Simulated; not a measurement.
# V4O10, r2SCAN: a self-consistent calculation at fixed positions

Program: an electronic-structure code (development build), plane waves with its own PAW datasets. The cell is strained, with displaced atoms. It was generated, and needn't be a real material.

## Input

Lengths are in Å, energies in eV and positions fractional. Keys for the starting density, mixing and convergence are left out.

```yaml
crystal:
  lattice:
    - [11.37708653, -0.02347039, -0.07779233]
    - [-0.0072662, 3.52048297, 0.01315852]
    - [-0.02951675, 0.01612694, 4.24878013]
  atoms:
    - { symbol: V, position: [0.09985402, 0.23632716, 0.89266989] }
    - { symbol: V, position: [0.40178837, 0.24385705, 0.88197408] }
    - { symbol: V, position: [0.60414183, 0.76086502, 0.10987008] }
    - { symbol: V, position: [0.89863953, 0.75198475, 0.1027765] }
    - { symbol: O, position: [0.10326237, 0.26141643, 0.53707182] }
    - { symbol: O, position: [0.39529508, 0.24869187, 0.51416234] }
    - { symbol: O, position: [0.60170879, 0.74938574, 0.47481808] }
    - { symbol: O, position: [0.89841076, 0.75677662, 0.46372687] }
    - { symbol: O, position: [0.93027453, 0.25511536, 0.00523253] }
    - { symbol: O, position: [0.56937156, 0.24708828, 0.99922386] }
    - { symbol: O, position: [0.4325814, 0.75548391, 0.99954821] }
    - { symbol: O, position: [0.06905802, 0.75364153, 0.99956654] }
    - { symbol: O, position: [0.25263482, 0.23906204, 0.00339351] }
    - { symbol: O, position: [0.74842908, 0.73298529, 0.99918446] }
kpoints:
  mp_grid: { grid: [2, 5, 4], shift: [0.5, 0.0, 0.5] }
magnetization:
  spin_polarized: false
scf:
  occupations: { method: fermi_dirac, width: 0.0516 }
  lower_state_search: "off"
hamiltonian:
  pseudopotentials: { kind: paw }
  xc: r2scan
basis:
  ecutwfc: 500
```

## Result

- Free energy: -17362.1784 eV per cell, -1240.1556 eV per atom (its zero depends on the PAW datasets)
- Energy extrapolated to zero smearing: -17362.1784 eV per cell
- Valence electrons: 112
- k-points at the start of the run: 20
- Spin: not polarised

Electrons near each atom are the smooth valence density's integral over a sphere (radii in Å: V 1.40, O 0.95). The spheres may overlap, only waves up to 11 Å⁻¹ are summed, and the values aren't ionic charges.

| Atom | Electrons |
|---|---|
| V 1 | 14.82 |
| V 2 | 14.58 |
| V 3 | 14.79 |
| V 4 | 14.81 |
| O 5 | 5.85 |
| O 6 | 5.76 |
| O 7 | 5.78 |
| O 8 | 5.81 |
| O 9 | 5.84 |
| O 10 | 5.84 |
| O 11 | 5.82 |
| O 12 | 5.84 |
| O 13 | 5.76 |
| O 14 | 5.83 |

Long-wave Fourier components of the smooth valence density, as its integral over the cell times exp(-iG·r), in electrons:

| h k l | d, Å | Re | Im |
|---|---|---|---|
| 1 0 0 | 11.376 | -0.12 | 0.40 |
| 2 0 0 | 5.688 | 22.5 | -0.14 |
| 0 0 1 | 4.248 | 41.2 | 0.06 |
| 1 0 -1 | 3.998 | -15.9 | 0.88 |
| 1 0 1 | 3.962 | 17.0 | 0.67 |
| 3 0 0 | 3.792 | 0.55 | -0.19 |
| 0 1 0 | 3.520 | 1.77 | 0.02 |
| 2 0 -1 | 3.426 | 5.42 | -0.86 |
| 2 0 1 | 3.381 | 6.15 | 0.23 |
| 1 -1 0 | 3.367 | 33.1 | -1.09 |
| 1 1 0 | 3.359 | -33.9 | -0.74 |
| 2 -1 0 | 2.999 | 0.41 | -0.05 |
| 2 1 0 | 2.988 | 1.18 | -0.75 |
| 3 0 -1 | 2.849 | -22.2 | 0.58 |

This state isn't known to be the ground state.
